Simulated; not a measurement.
# Cu4O4H4F4, PBE +U: a self-consistent calculation at fixed positions

Program: an electronic-structure code (development build), plane waves with its own PAW datasets. The cell is a known structure type with other elements put in, at an estimated volume. It was generated, and needn't be a real material.

## Input

Lengths are in Å, energies in eV and positions fractional. Keys for the starting density, mixing and convergence are left out.

```yaml
crystal:
  lattice:
    - [9.87373402, 0.0, 0.0]
    - [0.0, 2.9946076, 0.0]
    - [0.0, 0.0, 4.55775277]
  atoms:
    - { symbol: Cu, position: [0.1322, 0.75, 0.5109] }
    - { symbol: Cu, position: [0.3678, 0.25, 0.0109] }
    - { symbol: Cu, position: [0.6322, 0.75, 0.9891] }
    - { symbol: Cu, position: [0.8678, 0.25, 0.4891] }
    - { symbol: O, position: [0.4517, 0.75, 0.7816] }
    - { symbol: O, position: [0.0483, 0.25, 0.2816] }
    - { symbol: O, position: [0.9517, 0.75, 0.7184] }
    - { symbol: O, position: [0.5483, 0.25, 0.2184] }
    - { symbol: H, position: [0.9247, 0.75, 0.916] }
    - { symbol: H, position: [0.5753, 0.25, 0.416] }
    - { symbol: H, position: [0.4247, 0.75, 0.584] }
    - { symbol: H, position: [0.0753, 0.25, 0.084] }
    - { symbol: F, position: [0.2047, 0.25, 0.7473] }
    - { symbol: F, position: [0.2953, 0.75, 0.2473] }
    - { symbol: F, position: [0.7047, 0.25, 0.7527] }
    - { symbol: F, position: [0.7953, 0.75, 0.2527] }
kpoints:
  mp_grid: { grid: [2, 6, 4], shift: [0.5, 0.0, 0.5] }
magnetization:
  spin_polarized: true
scf:
  occupations: { method: fermi_dirac }
hamiltonian:
  pseudopotentials: { kind: paw }
  xc: pbe
  hubbard:
    projectors: all-electron-ortho-atomic
    sites: [{ species: Cu, l: d, u_eff: 3.43 }]
total_charge: 1
basis:
  ecutwfc: 420
```

## Result

- Free energy: -32066.8982 eV per cell, -2004.1811 eV per atom (its zero depends on the PAW datasets)
- Energy extrapolated to zero smearing: -32066.8382 eV per cell
- Valence electrons: 131
- k-points at the start of the run: 8
- Spin: collinear
- Total spin moment of the cell: about 5.0 μB

Electrons near each atom are the smooth valence density's integral over a sphere (radii in Å: Cu 1.40, O 0.95, H 0.66, F 0.96). The spheres may overlap, only waves up to 11 Å⁻¹ are summed, and the values aren't ionic charges. The spin moments are the program's own, from other spheres that don't overlap.

| Atom | Electrons | Spin moment, μB |
|---|---|---|
| Cu 1 | 18.94 | 0.81 |
| Cu 2 | 18.94 | 0.81 |
| Cu 3 | 18.94 | 0.81 |
| Cu 4 | 18.94 | 0.81 |
| O 5 | 5.86 | 0.10 |
| O 6 | 5.86 | 0.10 |
| O 7 | 5.86 | 0.10 |
| O 8 | 5.86 | 0.10 |
| H 9 | 1.12 | 0.00 |
| H 10 | 1.12 | 0.00 |
| H 11 | 1.12 | 0.00 |
| H 12 | 1.12 | 0.00 |
| F 13 | 6.72 | 0.13 |
| F 14 | 6.72 | 0.13 |
| F 15 | 6.72 | 0.13 |
| F 16 | 6.72 | 0.13 |

Long-wave Fourier components of the smooth valence density, as its integral over the cell times exp(-iG·r), in electrons:

| h k l | d, Å | Re | Im |
|---|---|---|---|
| 2 0 0 | 4.937 | -8.07 | 0.00 |
| 1 0 1 | 4.138 | -45.4 | 0.00 |
| 1 0 -1 | 4.138 | -45.4 | 0.00 |
| 2 0 1 | 3.349 | 4.82 | 0.00 |
| 2 0 -1 | 3.349 | -4.82 | 0.00 |
| 3 0 1 | 2.668 | 41.7 | 0.00 |
| 3 0 -1 | 2.668 | 41.7 | 0.00 |
| 2 1 0 | 2.560 | 32.0 | 0.00 |
| 2 -1 0 | 2.560 | -32.0 | 0.00 |
| 0 1 1 | 2.503 | -0.28 | 0.00 |
| 0 1 -1 | 2.503 | 0.28 | 0.00 |
| 4 0 0 | 2.468 | -38.4 | 0.00 |
| 1 1 1 | 2.426 | -37.6 | 0.00 |
| 1 1 -1 | 2.426 | -37.6 | 0.00 |

This state isn't known to be the ground state.
